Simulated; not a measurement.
# RhO3, a composed functional: a self-consistent calculation at fixed positions

Program: an electronic-structure code (development build), plane waves with its own PAW datasets. The system is an isolated atom, molecule or cluster in a periodic box.

## Input

Lengths are in Å, energies in eV and positions fractional. Keys for the starting density, mixing and convergence are left out.

```yaml
crystal:
  lattice:
    - [13.993395, 0.0, 0.0]
    - [0.0, 12.210024, 0.0]
    - [0.0, 0.0, 13.8647]
  atoms:
    - { symbol: Rh, position: [0.49756121, 0.492110409, 0.522630427] }
    - { symbol: O, position: [0.40059883, 0.464111665, 0.595682706] }
    - { symbol: O, position: [0.492399019, 0.459109482, 0.404317294] }
    - { symbol: O, position: [0.59940117, 0.540890518, 0.570029568] }
kpoints:
  mp_grid: { grid: [1, 1, 1], shift: [0.0, 0.0, 0.0] }
magnetization:
  spin_polarized: false
scf:
  occupations: { method: fermi_dirac, width: 0.0339 }
  lower_state_search: "off"
hamiltonian:
  pseudopotentials: { kind: paw }
  xc: { exchange: b88, correlation: lyp }
basis:
  ecutwfc: 420
```

## Result

- Free energy: -8117.8148 eV per cell, -2029.4537 eV per atom (its zero depends on the PAW datasets)
- Energy extrapolated to zero smearing: -8117.7771 eV per cell
- Valence electrons: 35
- k-points at the start of the run: 1
- Spin: not polarised

Electrons near each atom are the smooth valence density's integral over a sphere (radii in Å: Rh 1.40, O 0.95). The spheres may overlap, only waves up to 11 Å⁻¹ are summed, and the values aren't ionic charges.

| Atom | Electrons |
|---|---|
| Rh 1 | 17.81 |
| O 2 | 5.53 |
| O 3 | 5.58 |
| O 4 | 5.59 |

Long-wave Fourier components of the smooth valence density, as its integral over the cell times exp(-iG·r), in electrons:

| h k l | d, Å | Re | Im |
|---|---|---|---|
| 1 0 0 | 13.993 | -32.0 | -0.55 |
| 0 0 1 | 13.865 | -31.4 | 4.87 |
| 0 1 0 | 12.210 | -33.5 | -2.15 |
| 1 0 1 | 9.849 | 29.1 | -3.44 |
| 1 0 -1 | 9.849 | 28.4 | 3.85 |
| 1 1 0 | 9.200 | 28.9 | 2.69 |
| 1 -1 0 | 9.200 | 32.4 | -1.58 |
| 0 1 1 | 9.163 | 29.4 | -2.94 |
| 0 1 -1 | 9.163 | 30.7 | 6.41 |
| 1 1 1 | 7.666 | -25.8 | 0.78 |
| 1 1 -1 | 7.666 | -26.4 | -4.72 |
| 1 -1 1 | 7.666 | -30.1 | 5.82 |
| 1 -1 -1 | 7.666 | -28.1 | -2.75 |
| 2 0 0 | 6.997 | 24.3 | 1.03 |

This state isn't known to be the ground state.
